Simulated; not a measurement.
# HfPt3, r2SCAN: a self-consistent calculation at fixed positions

Program: an electronic-structure code (development build), plane waves with its own PAW datasets. The cell is a known structure type with other elements put in, then strained and with its atoms displaced. It was generated, and needn't be a real material.

## Input

Lengths are in Å, energies in eV and positions fractional. Keys for the starting density, mixing and convergence are left out.

```yaml
crystal:
  lattice:
    - [4.062373, 0.009513, 0.040962]
    - [0.009513, 3.869245, -0.080849]
    - [0.040962, -0.080849, 3.796973]
  atoms:
    - { symbol: Hf, position: [0.003606, 0.986674, 0.015318] }
    - { symbol: Pt, position: [0.003157, 0.470098, 0.51213] }
    - { symbol: Pt, position: [0.503672, 0.048151, 0.506621] }
    - { symbol: Pt, position: [0.500598, 0.519791, 0.971028] }
kpoints:
  mp_grid: { grid: [5, 5, 5], shift: [0.5, 0.5, 0.5] }
magnetization:
  spin_polarized: false
scf:
  occupations: { method: fermi_dirac }
  lower_state_search: "off"
hamiltonian:
  pseudopotentials: { kind: paw }
  xc: r2scan
basis:
  ecutwfc: 500
```

## Result

- Free energy: -53346.8267 eV per cell, -13336.7067 eV per atom (its zero depends on the PAW datasets)
- Energy extrapolated to zero smearing: -53346.8130 eV per cell
- Valence electrons: 80
- k-points at the start of the run: 63
- Spin: not polarised

Electrons near each atom are the smooth valence density's integral over a sphere (radii in Å: Hf 1.40, Pt 1.40). The spheres may overlap, only waves up to 11 Å⁻¹ are summed, and the values aren't ionic charges.

| Atom | Electrons |
|---|---|
| Hf 1 | 24.28 |
| Pt 2 | 17.44 |
| Pt 3 | 17.45 |
| Pt 4 | 17.42 |

Long-wave Fourier components of the smooth valence density, as its integral over the cell times exp(-iG·r), in electrons:

| h k l | d, Å | Re | Im |
|---|---|---|---|
| 1 0 0 | 4.062 | 6.87 | -0.37 |
| 0 1 0 | 3.867 | 6.51 | -3.05 |
| 0 0 1 | 3.794 | 6.56 | 1.96 |
| 1 1 0 | 2.808 | 6.95 | 1.23 |
| 1 0 1 | 2.802 | 6.45 | -3.45 |
| 1 -1 0 | 2.793 | 6.82 | -1.20 |
| 0 1 -1 | 2.767 | 6.56 | 11.2 |
| 1 0 -1 | 2.744 | 6.48 | 2.65 |
| 0 1 1 | 2.653 | 6.79 | 3.57 |
| 1 -1 1 | 2.299 | 36.7 | -0.82 |
| 1 1 -1 | 2.275 | 36.3 | -0.51 |
| 1 1 1 | 2.240 | 36.1 | -2.11 |
| 1 -1 -1 | 2.202 | 35.4 | 0.78 |
| 2 0 0 | 2.031 | 32.0 | -1.17 |

This state isn't known to be the ground state.
